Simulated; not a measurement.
# Ca8O2Sb4, PBE: a self-consistent calculation at fixed positions

Program: an electronic-structure code (development build), plane waves with its own PAW datasets. The cell is a slab in vacuum. It was generated, and needn't be a real material.

## Input

Lengths are in Å, energies in eV and positions fractional. Keys for the starting density, mixing and convergence are left out.

```yaml
crystal:
  lattice:
    - [11.229073, 0.0, 0.0]
    - [-0.98358, -4.614848, 0.0]
    - [0.0, 0.0, 16.672777]
  atoms:
    - { symbol: Ca, position: [0.804495, 0.423319, 0.159493] }
    - { symbol: Ca, position: [0.50738, 0.304186, 0.391051] }
    - { symbol: Ca, position: [0.898733, 0.97387, 0.066388] }
    - { symbol: Ca, position: [0.672694, 0.827902, 0.271651] }
    - { symbol: Ca, position: [0.118597, 0.580661, 0.170822] }
    - { symbol: Ca, position: [0.819486, 0.380266, 0.402234] }
    - { symbol: Ca, position: [0.460527, 0.252834, 0.16777] }
    - { symbol: Ca, position: [0.185485, 0.095381, 0.394338] }
    - { symbol: O, position: [0.910302, 0.399882, 0.054934] }
    - { symbol: O, position: [0.631867, 0.307001, 0.271323] }
    - { symbol: Sb, position: [0.618593, 0.896391, 0.081808] }
    - { symbol: Sb, position: [0.319525, 0.666996, 0.29829] }
    - { symbol: Sb, position: [0.236037, 0.08636, 0.047086] }
    - { symbol: Sb, position: [0.935982, 0.870069, 0.263347] }
kpoints:
  mp_grid: { grid: [2, 4, 1], shift: [0.5, 0.0, 0.0] }
magnetization:
  spin_polarized: false
scf:
  occupations: { method: fermi_dirac, width: 0.1125 }
  lower_state_search: "off"
hamiltonian:
  pseudopotentials: { kind: paw }
  xc: pbe
basis:
  ecutwfc: 420
```

## Result

- Free energy: -41614.5548 eV per cell, -2972.4682 eV per atom (its zero depends on the PAW datasets)
- Energy extrapolated to zero smearing: -41614.3088 eV per cell
- Valence electrons: 152
- k-points at the start of the run: 4
- Spin: not polarised

Electrons near each atom are the smooth valence density's integral over a sphere (radii in Å: Ca 1.40, O 0.95, Sb 1.40). The spheres may overlap, only waves up to 11 Å⁻¹ are summed, and the values aren't ionic charges.

| Atom | Electrons |
|---|---|
| Ca 1 | 8.72 |
| Ca 2 | 8.37 |
| Ca 3 | 8.73 |
| Ca 4 | 8.56 |
| Ca 5 | 8.38 |
| Ca 6 | 8.29 |
| Ca 7 | 8.38 |
| Ca 8 | 8.32 |
| O 9 | 5.62 |
| O 10 | 5.57 |
| Sb 11 | 13.11 |
| Sb 12 | 13.14 |
| Sb 13 | 12.96 |
| Sb 14 | 13.24 |

Long-wave Fourier components of the smooth valence density, as its integral over the cell times exp(-iG·r), in electrons:

| h k l | d, Å | Re | Im |
|---|---|---|---|
| 0 0 1 | 16.673 | 25.5 | -105 |
| 1 0 0 | 10.982 | 1.17 | 10.0 |
| 1 0 1 | 9.171 | 16.3 | 6.07 |
| 1 0 -1 | 9.171 | -2.31 | 3.02 |
| 0 0 2 | 8.336 | -16.7 | -13.2 |
| 1 0 2 | 6.640 | 13.9 | -11.7 |
| 1 0 -2 | 6.640 | -5.41 | 0.81 |
| 0 0 3 | 5.558 | 17.8 | -24.6 |
| 2 0 0 | 5.491 | -12.3 | 4.95 |
| 2 0 1 | 5.216 | 2.96 | 2.97 |
| 2 0 -1 | 5.216 | -5.51 | -7.36 |
| 1 0 3 | 4.959 | -1.57 | -8.79 |
| 1 0 -3 | 4.959 | -1.41 | -8.79 |
| 0 1 0 | 4.615 | 11.1 | -3.71 |

This state isn't known to be the ground state.
